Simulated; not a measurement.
# Li4Pt2, a composed functional: a self-consistent calculation at fixed positions

Program: an electronic-structure code (development build), plane waves with its own PAW datasets. The cell is strained, with displaced atoms. It was generated, and needn't be a real material.

## Input

Lengths are in Å, energies in eV and positions fractional. Keys for the starting density, mixing and convergence are left out.

```yaml
crystal:
  lattice:
    - [4.216813, 0.058433, 0.050042]
    - [-2.026168, 3.766814, 2.775745]
    - [2.089436, -3.647053, 2.661716]
  atoms:
    - { symbol: Li, position: [0.34623, 0.07197, 0.402018] }
    - { symbol: Li, position: [0.337692, 0.579963, 0.907795] }
    - { symbol: Li, position: [0.630606, 0.441832, 0.086197] }
    - { symbol: Li, position: [0.631133, 0.890585, 0.604416] }
    - { symbol: Pt, position: [0.031508, 0.009911, 0.975737] }
    - { symbol: Pt, position: [0.963312, 0.479618, 0.492968] }
kpoints:
  mp_grid: { grid: [5, 4, 4], shift: [0.5, 0.0, 0.0] }
magnetization:
  spin_polarized: false
scf:
  occupations: { method: fermi_dirac }
  lower_state_search: "off"
hamiltonian:
  pseudopotentials: { kind: paw }
  xc: { exchange: { slater: 0.36, rpbe: 0.64 }, correlation: pbe }
basis:
  ecutwfc: 420
```

## Result

- Free energy: -25612.7848 eV per cell, -4268.7975 eV per atom (its zero depends on the PAW datasets)
- Energy extrapolated to zero smearing: -25612.7627 eV per cell
- Valence electrons: 48
- k-points at the start of the run: 42
- Spin: not polarised

Electrons near each atom are the smooth valence density's integral over a sphere (radii in Å: Li 1.40, Pt 1.40). The spheres may overlap, only waves up to 11 Å⁻¹ are summed, and the values aren't ionic charges.

| Atom | Electrons |
|---|---|
| Li 1 | 2.86 |
| Li 2 | 2.90 |
| Li 3 | 2.88 |
| Li 4 | 2.92 |
| Pt 5 | 16.92 |
| Pt 6 | 16.92 |

Long-wave Fourier components of the smooth valence density, as its integral over the cell times exp(-iG·r), in electrons:

| h k l | d, Å | Re | Im |
|---|---|---|---|
| 0 1 0 | 4.486 | -0.22 | -1.98 |
| 0 0 1 | 4.304 | 0.04 | 1.69 |
| 0 1 -1 | 3.732 | 21.7 | -1.70 |
| 1 0 0 | 3.713 | 20.0 | -0.04 |
| 1 -1 1 | 3.629 | 21.7 | 1.95 |
| 1 0 1 | 3.367 | 0.24 | -3.86 |
| 1 -1 0 | 3.294 | 0.37 | -2.70 |
| 0 1 1 | 2.716 | 12.4 | 2.40 |
| 1 1 0 | 2.562 | 0.10 | -6.07 |
| 1 -2 1 | 2.477 | -0.69 | 1.66 |
| 1 0 -1 | 2.463 | -0.27 | -4.55 |
| 1 -1 2 | 2.442 | 0.53 | -1.01 |
| 0 2 -1 | 2.300 | 0.96 | -3.72 |
| 0 2 0 | 2.243 | 18.3 | 1.02 |

This state isn't known to be the ground state.
